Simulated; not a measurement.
# O2Cs2Cu, r2SCAN: a self-consistent calculation at fixed positions

Program: an electronic-structure code (development build), plane waves with its own PAW datasets. The cell is a known structure type with other elements put in, at an estimated volume. It was generated, and needn't be a real material.

## Input

Lengths are in Å, energies in eV and positions fractional. Keys for the starting density, mixing and convergence are left out.

```yaml
crystal:
  lattice:
    - [0.0, 4.02933814, 0.0]
    - [4.02933814, 0.0, 0.0]
    - [2.01466907, 2.01466907, -6.92207167]
  atoms:
    - { symbol: O, position: [0.138, 0.138, 0.724] }
    - { symbol: O, position: [0.862, 0.862, 0.276] }
    - { symbol: Cs, position: [0.338, 0.338, 0.324] }
    - { symbol: Cs, position: [0.662, 0.662, 0.676] }
    - { symbol: Cu, position: [0.0, 0.0, 0.0] }
kpoints:
  mp_grid: { grid: [5, 5, 3], shift: [0.5, 0.5, 0.0] }
magnetization:
  spin_polarized: false
scf:
  occupations: { method: fermi_dirac }
  lower_state_search: "off"
hamiltonian:
  pseudopotentials: { kind: paw }
  xc: r2scan
basis:
  ecutwfc: 500
```

## Result

- Free energy: -19139.5150 eV per cell, -3827.9030 eV per atom (its zero depends on the PAW datasets)
- Energy extrapolated to zero smearing: -19139.4493 eV per cell
- Valence electrons: 49
- k-points at the start of the run: 24
- Spin: not polarised

Electrons near each atom are the smooth valence density's integral over a sphere (radii in Å: O 0.95, Cs 1.40, Cu 1.40). The spheres may overlap, only waves up to 11 Å⁻¹ are summed, and the values aren't ionic charges.

| Atom | Electrons |
|---|---|
| O 1 | 5.56 |
| O 2 | 5.56 |
| Cs 3 | 6.74 |
| Cs 4 | 6.74 |
| Cu 5 | 18.62 |

Long-wave Fourier components of the smooth valence density, as its integral over the cell times exp(-iG·r), in electrons:

| h k l | d, Å | Re | Im |
|---|---|---|---|
| 0 0 1 | 6.922 | 9.56 | 0.00 |
| 0 1 0 | 3.869 | 17.9 | 0.00 |
| 0 1 1 | 3.869 | 17.9 | 0.00 |
| 1 0 0 | 3.869 | 17.9 | 0.00 |
| 1 0 1 | 3.869 | 17.9 | 0.00 |
| 0 0 2 | 3.461 | 1.24 | 0.00 |
| 0 1 2 | 3.035 | 12.8 | 0.00 |
| 0 1 -1 | 3.035 | 12.8 | 0.00 |
| 1 0 2 | 3.035 | 12.8 | 0.00 |
| 1 0 -1 | 3.035 | 12.8 | 0.00 |
| 1 1 1 | 2.849 | 28.2 | 0.00 |
| 1 -1 0 | 2.849 | 28.2 | 0.00 |
| 1 1 0 | 2.635 | 10.3 | 0.00 |
| 1 1 2 | 2.635 | 10.3 | 0.00 |

This state isn't known to be the ground state.
